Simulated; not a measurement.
# NiCl2Se4, PBE: a self-consistent calculation at fixed positions

Program: an electronic-structure code (development build), plane waves with its own PAW datasets. The cell is a known structure type with other elements put in, then strained and with its atoms displaced. It was generated, and needn't be a real material.

## Input

Lengths are in Å, energies in eV and positions fractional. Keys for the starting density, mixing and convergence are left out.

```yaml
crystal:
  lattice:
    - [-0.044582, 3.848535, -0.040781]
    - [6.663836, -0.077432, -0.030773]
    - [-3.21085, 2.02806, -6.211717]
  atoms:
    - { symbol: Ni, position: [0.550496, 0.536007, 0.0259] }
    - { symbol: Cl, position: [0.273805, 0.768463, 0.520946] }
    - { symbol: Cl, position: [0.824388, 0.18581, 0.446357] }
    - { symbol: Se, position: [0.901107, 0.465443, 0.27944] }
    - { symbol: Se, position: [0.149551, 0.530689, 0.741119] }
    - { symbol: Se, position: [0.460148, 0.914436, 0.229412] }
    - { symbol: Se, position: [0.596881, 0.051804, 0.755175] }
kpoints:
  mp_grid: { grid: [5, 3, 3], shift: [0.0, 0.0, 0.0] }
magnetization:
  spin_polarized: false
scf:
  occupations: { method: fermi_dirac }
  lower_state_search: "off"
hamiltonian:
  pseudopotentials: { kind: paw }
  xc: pbe
basis:
  ecutwfc: 420
```

## Result

- Free energy: -29870.2941 eV per cell, -4267.1849 eV per atom (its zero depends on the PAW datasets)
- Energy extrapolated to zero smearing: -29870.1887 eV per cell
- Valence electrons: 96
- k-points at the start of the run: 23
- Spin: not polarised

Electrons near each atom are the smooth valence density's integral over a sphere (radii in Å: Ni 1.38, Cl 1.28, Se 1.40). The spheres may overlap, only waves up to 11 Å⁻¹ are summed, and the values aren't ionic charges.

| Atom | Electrons |
|---|---|
| Ni 1 | 17.30 |
| Cl 2 | 6.12 |
| Cl 3 | 6.12 |
| Se 4 | 14.72 |
| Se 5 | 14.69 |
| Se 6 | 14.84 |
| Se 7 | 14.66 |

Long-wave Fourier components of the smooth valence density, as its integral over the cell times exp(-iG·r), in electrons:

| h k l | d, Å | Re | Im |
|---|---|---|---|
| 0 0 1 | 6.205 | 4.03 | -3.47 |
| 0 1 0 | 5.938 | -15.4 | 6.52 |
| 0 1 -1 | 5.801 | -17.4 | 1.18 |
| 1 0 1 | 3.697 | -9.70 | 4.90 |
| 1 0 0 | 3.652 | -17.3 | 5.37 |
| 0 1 1 | 3.559 | -7.75 | 6.55 |
| 0 1 -2 | 3.471 | -17.6 | 1.44 |
| 1 -1 1 | 3.366 | 9.37 | -3.36 |
| 0 2 -1 | 3.330 | -6.62 | -6.41 |
| 1 1 0 | 3.297 | -7.77 | -5.65 |
| 0 0 2 | 3.103 | -23.6 | -2.50 |
| 0 2 0 | 2.969 | 39.8 | -4.19 |
| 1 -1 2 | 2.964 | 45.9 | -13.8 |
| 1 -1 0 | 2.953 | -30.2 | 10.5 |

This state isn't known to be the ground state.
